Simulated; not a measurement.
# Pr2Rb2O4, r2SCAN with spin-orbit coupling: a self-consistent calculation at fixed positions

Program: an electronic-structure code (development build), plane waves with its own PAW datasets. The cell is a known structure type with other elements put in, at an estimated volume. It was generated, and needn't be a real material.

## Input

Lengths are in Å, energies in eV and positions fractional. Keys for the starting density, mixing and convergence are left out.

```yaml
crystal:
  lattice:
    - [3.71371, -2.144109, 6.502389]
    - [-1.856855, 3.216168, 0.0]
    - [3.71371, 2.144109, -6.502389]
  atoms:
    - { symbol: Pr, position: [0.0, 0.0, 0.5], spin: 2, spin_axis: [-0.46429, -0.1799, -0.86722] }
    - { symbol: Pr, position: [0.5, 0.0, 0.0], spin: 2, spin_axis: [-0.46429, -0.1799, -0.86722] }
    - { symbol: Rb, position: [0.0, 0.0, 0.0] }
    - { symbol: Rb, position: [0.5, 0.0, 0.5] }
    - { symbol: O, position: [0.44, 0.44, 0.78] }
    - { symbol: O, position: [0.94, 0.44, 0.28] }
    - { symbol: O, position: [0.06, 0.56, 0.72] }
    - { symbol: O, position: [0.56, 0.56, 0.22] }
kpoints:
  mp_grid: { grid: [4, 6, 3], shift: [0.0, 0.5, 0.0] }
magnetization:
  noncollinear: true
  spin_orbit: true
scf:
  occupations: { method: fermi_dirac }
hamiltonian:
  pseudopotentials: { kind: paw_fr }
  xc: r2scan
basis:
  ecutwfc: 500
```

## Result

- Free energy: -22700.9640 eV per cell, -2837.6205 eV per atom (its zero depends on the PAW datasets)
- Energy extrapolated to zero smearing: -22700.9579 eV per cell
- Valence electrons: 68
- k-points at the start of the run: 36
- Spin: spinor wavefunctions
- Total spin moment of the cell: about (-1.8, -0.7, -3.5) μB

Electrons near each atom are the smooth valence density's integral over a sphere (radii in Å: Pr 1.40, Rb 1.40, O 0.95). The spheres may overlap, only waves up to 11 Å⁻¹ are summed, and the values aren't ionic charges. The spin moments are the program's own, under a smooth weight round each atom that overlaps its neighbours', so an atom can show some of a neighbour's spin and they needn't add up to the total.

| Atom | Electrons | Spin moment (x, y, z), μB |
|---|---|---|
| Pr 1 | 10.52 | -0.86, -0.33, -1.60 |
| Pr 2 | 10.52 | -0.86, -0.33, -1.60 |
| Rb 3 | 7.48 | 0.00, 0.00, 0.00 |
| Rb 4 | 7.48 | 0.00, 0.00, 0.00 |
| O 5 | 5.68 | 0.00, 0.00, -0.01 |
| O 6 | 5.68 | 0.00, 0.00, -0.01 |
| O 7 | 5.68 | 0.00, 0.00, -0.01 |
| O 8 | 5.68 | 0.00, 0.00, -0.01 |

Long-wave Fourier components of the smooth valence density, as its integral over the cell times exp(-iG·r), in electrons:

| h k l | d, Å | Re | Im |
|---|---|---|---|
| 1 0 -1 | 6.502 | -19.0 | 0.00 |
| 2 0 -2 | 3.251 | 13.3 | 0.00 |
| 1 -1 -1 | 3.173 | 0.38 | 0.00 |
| 1 0 1 | 3.173 | 0.38 | 0.00 |
| 1 -1 1 | 3.173 | 0.38 | 0.00 |
| 0 1 0 | 3.054 | 2.80 | 0.00 |
| 0 0 2 | 3.054 | 2.74 | 0.00 |
| 2 -1 0 | 3.054 | 2.74 | 0.00 |
| 0 1 -2 | 2.685 | 29.3 | 0.00 |
| 2 0 0 | 2.685 | 29.3 | 0.00 |
| 2 -1 -2 | 2.685 | 29.3 | 0.00 |
| 1 1 -1 | 2.482 | 10.4 | 0.00 |
| 1 0 -3 | 2.482 | 10.5 | 0.00 |
| 3 -1 -1 | 2.482 | 10.5 | 0.00 |

This state isn't known to be the ground state. An open f shell has many self-consistent states, and a run often ends in a higher one.
